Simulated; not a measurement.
# F4P2N2, PBE: a self-consistent calculation at fixed positions

Program: an electronic-structure code (development build), plane waves with its own PAW datasets. The cell is strained, with displaced atoms. It was generated, and needn't be a real material.

## Input

Lengths are in Å, energies in eV and positions fractional. Keys for the starting density, mixing and convergence are left out.

```yaml
crystal:
  lattice:
    - [4.567737, 2.924506, -0.048915]
    - [4.358926, -2.587226, -0.112808]
    - [0.090446, -0.057718, -4.86422]
  atoms:
    - { symbol: F, position: [0.412589, 0.846824, 0.95756] }
    - { symbol: F, position: [0.584971, 0.167048, 0.44612] }
    - { symbol: F, position: [0.167121, 0.548494, 0.915259] }
    - { symbol: F, position: [0.87127, 0.396665, 0.420922] }
    - { symbol: P, position: [0.123129, 0.882854, 0.994628] }
    - { symbol: P, position: [0.89173, 0.135615, 0.511725] }
    - { symbol: "N", position: [0.908527, 0.086566, 0.794587] }
    - { symbol: "N", position: [0.04777, 0.896251, 0.301844] }
kpoints:
  mp_grid: { grid: [4, 4, 4], shift: [0.0, 0.0, 0.0] }
magnetization:
  spin_polarized: false
scf:
  occupations: { method: fermi_dirac, width: 0.0701 }
  lower_state_search: "off"
hamiltonian:
  pseudopotentials: { kind: paw }
  xc: pbe
basis:
  ecutwfc: 420
```

## Result

- Free energy: -5512.3741 eV per cell, -689.0468 eV per atom (its zero depends on the PAW datasets)
- Energy extrapolated to zero smearing: -5512.3741 eV per cell
- Valence electrons: 48
- k-points at the start of the run: 36
- Spin: not polarised

Electrons near each atom are the smooth valence density's integral over a sphere (radii in Å: F 0.96, P 1.39, N 1.02). The spheres may overlap, only waves up to 11 Å⁻¹ are summed, and the values aren't ionic charges.

| Atom | Electrons |
|---|---|
| F 1 | 6.85 |
| F 2 | 6.80 |
| F 3 | 6.76 |
| F 4 | 7.04 |
| P 5 | 9.32 |
| P 6 | 11.37 |
| N 7 | 5.80 |
| N 8 | 5.53 |

Long-wave Fourier components of the smooth valence density, as its integral over the cell times exp(-iG·r), in electrons:

| h k l | d, Å | Re | Im |
|---|---|---|---|
| 0 0 1 | 4.861 | -0.22 | 0.10 |
| 1 0 0 | 4.846 | 9.11 | -0.11 |
| 0 1 0 | 4.527 | 6.94 | -2.07 |
| 1 1 0 | 4.451 | 11.6 | 1.23 |
| 1 0 -1 | 3.435 | -4.52 | -14.9 |
| 1 0 1 | 3.429 | 1.65 | -15.4 |
| 0 1 1 | 3.381 | -1.38 | 14.7 |
| 1 1 1 | 3.347 | -1.95 | -1.23 |
| 0 1 -1 | 3.248 | 0.95 | 15.0 |
| 1 1 -1 | 3.222 | -0.03 | -1.29 |
| 1 -1 0 | 2.749 | -14.6 | 2.57 |
| 2 1 0 | 2.699 | 9.94 | 1.32 |
| 1 2 0 | 2.532 | 10.9 | -0.60 |
| 0 0 2 | 2.430 | 9.43 | 16.7 |

This state isn't known to be the ground state.
